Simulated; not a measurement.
# Ca3NPSNa2, a composed functional: a self-consistent calculation at fixed positions

Program: an electronic-structure code (development build), plane waves with its own PAW datasets. The cell is a stack of two films. It was generated, and needn't be a real material.

## Input

Lengths are in Å, energies in eV and positions fractional. Keys for the starting density, mixing and convergence are left out.

```yaml
crystal:
  lattice:
    - [4.690032, -0.078167, 0.058801]
    - [0.078167, -4.636195, 0.055168]
    - [0.107481, -0.100842, 8.330488]
  atoms:
    - { symbol: Ca, position: [0.447113, 0.762838, 0.42159] }
    - { symbol: Ca, position: [0.440653, 0.239744, 0.137411] }
    - { symbol: Ca, position: [0.948572, 0.740131, 0.134292] }
    - { symbol: "N", position: [0.452784, 0.744516, 0.141025] }
    - { symbol: P, position: [0.94589, 0.255401, 0.425775] }
    - { symbol: S, position: [0.564919, 0.417352, 0.669767] }
    - { symbol: Na, position: [0.042251, 0.427326, 0.856224] }
    - { symbol: Na, position: [0.555629, 0.915405, 0.849992] }
kpoints:
  mp_grid: { grid: [4, 4, 2], shift: [0.0, 0.0, 0.5] }
magnetization:
  spin_polarized: false
scf:
  occupations: { method: fermi_dirac }
  lower_state_search: "off"
hamiltonian:
  pseudopotentials: { kind: paw }
  xc:
    exchange: { pbe: { weight: 1.0, kappa: 0.873, mu: 0.1279 } }
    correlation: { pbe: { weight: 1.0, beta: 0.0365 } }
basis:
  ecutwfc: 420
```

## Result

- Free energy: -10361.1456 eV per cell, -1295.1432 eV per atom (its zero depends on the PAW datasets)
- Energy extrapolated to zero smearing: -10361.0890 eV per cell
- Valence electrons: 64
- k-points at the start of the run: 16
- Spin: not polarised

Electrons near each atom are the smooth valence density's integral over a sphere (radii in Å: Ca 1.40, N 1.02, P 1.39, S 1.32, Na 1.40). The spheres may overlap, only waves up to 11 Å⁻¹ are summed, and the values aren't ionic charges.

| Atom | Electrons |
|---|---|
| Ca 1 | 8.52 |
| Ca 2 | 8.67 |
| Ca 3 | 8.65 |
| N 4 | 4.78 |
| P 5 | 4.14 |
| S 6 | 5.24 |
| Na 7 | 8.36 |
| Na 8 | 8.38 |

Long-wave Fourier components of the smooth valence density, as its integral over the cell times exp(-iG·r), in electrons:

| h k l | d, Å | Re | Im |
|---|---|---|---|
| 0 0 1 | 8.327 | 10.6 | -5.43 |
| 1 0 0 | 4.687 | -12.0 | -0.60 |
| 0 1 0 | 4.633 | -3.78 | 6.86 |
| 0 0 2 | 4.163 | -3.40 | 0.85 |
| 1 0 1 | 4.128 | -0.92 | 1.43 |
| 0 1 1 | 4.090 | 7.29 | -2.75 |
| 1 0 -1 | 4.042 | 6.59 | -2.08 |
| 0 1 -1 | 4.009 | -5.63 | 3.63 |
| 1 1 0 | 3.351 | -11.9 | -2.78 |
| 1 -1 0 | 3.242 | -8.38 | 7.11 |
| 1 0 2 | 3.152 | 0.99 | 1.35 |
| 1 1 1 | 3.147 | -9.84 | 3.13 |
| 0 1 2 | 3.133 | 0.18 | 4.17 |
| 1 0 -2 | 3.075 | 0.68 | -3.99 |

This state isn't known to be the ground state.
